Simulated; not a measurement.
# EuF3, a composed functional: a self-consistent calculation at fixed positions

Program: an electronic-structure code (development build), plane waves with its own PAW datasets. The cell is a known structure type with other elements put in, at an estimated volume. It was generated, and needn't be a real material.

## Input

Lengths are in Å, energies in eV and positions fractional. Keys for the starting density, mixing and convergence are left out.

```yaml
crystal:
  lattice:
    - [4.331196, 0.0, 0.0]
    - [0.0, 4.331196, 0.0]
    - [0.0, 0.0, 4.331196]
  atoms:
    - { symbol: Eu, position: [0.0, 0.0, 0.0], spin: 7.0 }
    - { symbol: F, position: [0.5, 0.0, 0.0], spin: 0.0 }
    - { symbol: F, position: [0.0, 0.5, 0.0], spin: 0.0 }
    - { symbol: F, position: [0.0, 0.0, 0.5], spin: 0.0 }
kpoints:
  mp_grid: { grid: [4, 4, 4], shift: [0, 0, 0] }
magnetization:
  spin_polarized: true
scf:
  occupations: { method: fermi_dirac }
hamiltonian:
  pseudopotentials: { kind: paw }
  xc:
    exchange: hjs_pbesol
    correlation: pbesol
    exx: { coeff: 0.202, omega: 0.193 }
basis:
  ecutwfc: 420
```

## Result

- Free energy: -11100.9699 eV per cell, -2775.2425 eV per atom (its zero depends on the PAW datasets)
- Energy extrapolated to zero smearing: -11100.9699 eV per cell
- Valence electrons: 38
- k-points at the start of the run: 10
- Spin: collinear
- Total spin moment of the cell: about 6.0 μB

Electrons near each atom are the smooth valence density's integral over a sphere (radii in Å: Eu 1.40, F 0.96). The spheres may overlap, only waves up to 11 Å⁻¹ are summed, and the values aren't ionic charges. The spin moments are the program's own, from other spheres that don't overlap.

| Atom | Electrons | Spin moment, μB |
|---|---|---|
| Eu 1 | 14.87 | 5.81 |
| F 2 | 6.79 | -0.01 |
| F 3 | 6.79 | -0.01 |
| F 4 | 6.79 | -0.01 |

Long-wave Fourier components of the smooth valence density, as the integral over the cell of the density times exp(-iG·r), in electrons:

| h k l | d, Å | Re | Im |
|---|---|---|---|
| 0 0 1 | 4.331 | 18.6 | 0.00 |
| 0 1 0 | 4.331 | 18.6 | 0.00 |
| 1 0 0 | 4.331 | 18.6 | 0.00 |
| 0 1 1 | 3.063 | 4.11 | 0.00 |
| 0 1 -1 | 3.063 | 4.11 | 0.00 |
| 1 0 1 | 3.063 | 4.11 | 0.00 |
| 1 0 -1 | 3.063 | 4.11 | 0.00 |
| 1 1 0 | 3.063 | 4.11 | 0.00 |
| 1 -1 0 | 3.063 | 4.11 | 0.00 |
| 1 1 1 | 2.501 | -6.83 | 0.00 |
| 1 1 -1 | 2.501 | -6.81 | 0.00 |
| 1 -1 1 | 2.501 | -6.81 | 0.00 |
| 1 -1 -1 | 2.501 | -6.81 | 0.00 |
| 0 0 2 | 2.166 | 19.8 | 0.00 |

This state isn't known to be the ground state.
